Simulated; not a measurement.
# Cu4Y, a composed functional: a self-consistent calculation at fixed positions

Program: an electronic-structure code (development build), plane waves with its own PAW datasets. The cell is a crystal's, with a point defect. It was generated, and needn't be a real material.

## Input

Lengths are in Å, energies in eV and positions fractional. Keys for the starting density, mixing and convergence are left out.

```yaml
crystal:
  lattice:
    - [4.951257, 0.01106, -0.005191]
    - [-2.46605, 4.295584, -0.000312]
    - [-0.00425, -0.002749, 4.038008]
  atoms:
    - { symbol: Cu, position: [0.501264, 0.011447, 0.492098] }
    - { symbol: Cu, position: [0.02291, 0.536448, 0.492029] }
    - { symbol: Cu, position: [0.356884, 0.686459, 0.981787] }
    - { symbol: Cu, position: [0.659154, 0.325762, 0.009818] }
    - { symbol: "Y", position: [0.012296, 0.006331, 0.009395] }
kpoints:
  mp_grid: { grid: [4, 4, 5], shift: [0.0, 0.5, 0.0] }
magnetization:
  spin_polarized: false
scf:
  occupations: { method: fermi_dirac }
  lower_state_search: "off"
hamiltonian:
  pseudopotentials: { kind: paw }
  xc:
    exchange: { pbe: { weight: 1.0, kappa: 1.261, mu: 0.2351 } }
    correlation: pbe
basis:
  ecutwfc: 420
```

## Result

- Free energy: -30407.3879 eV per cell, -6081.4776 eV per atom (its zero depends on the PAW datasets)
- Energy extrapolated to zero smearing: -30407.3398 eV per cell
- Valence electrons: 87
- k-points at the start of the run: 40
- Spin: not polarised

Electrons near each atom are the smooth valence density's integral over a sphere (radii in Å: Cu 1.40, Y 1.40). The spheres may overlap, only waves up to 11 Å⁻¹ are summed, and the values aren't ionic charges.

| Atom | Electrons |
|---|---|
| Cu 1 | 18.75 |
| Cu 2 | 18.68 |
| Cu 3 | 18.68 |
| Cu 4 | 18.67 |
| Y 5 | 8.79 |

Long-wave Fourier components of the smooth valence density, as the integral over the cell of the density times exp(-iG·r), in electrons:

| h k l | d, Å | Re | Im |
|---|---|---|---|
| 0 1 0 | 4.301 | -6.41 | 2.83 |
| 1 0 0 | 4.300 | -12.2 | -1.84 |
| 1 -1 0 | 4.283 | -41.9 | -2.56 |
| 0 0 1 | 4.038 | 6.84 | -1.18 |
| 1 0 -1 | 2.947 | -13.3 | 3.30 |
| 0 1 -1 | 2.946 | -5.11 | -1.51 |
| 0 1 1 | 2.942 | -9.53 | -2.60 |
| 1 -1 -1 | 2.940 | 22.0 | 1.28 |
| 1 0 1 | 2.940 | -9.47 | 1.62 |
| 1 -1 1 | 2.936 | 17.3 | 2.87 |
| 1 1 0 | 2.486 | 4.50 | 3.08 |
| 1 -2 0 | 2.477 | 29.6 | 2.97 |
| 2 -1 0 | 2.476 | 30.0 | -0.58 |
| 0 2 0 | 2.151 | 10.6 | -6.11 |

This state isn't known to be the ground state.
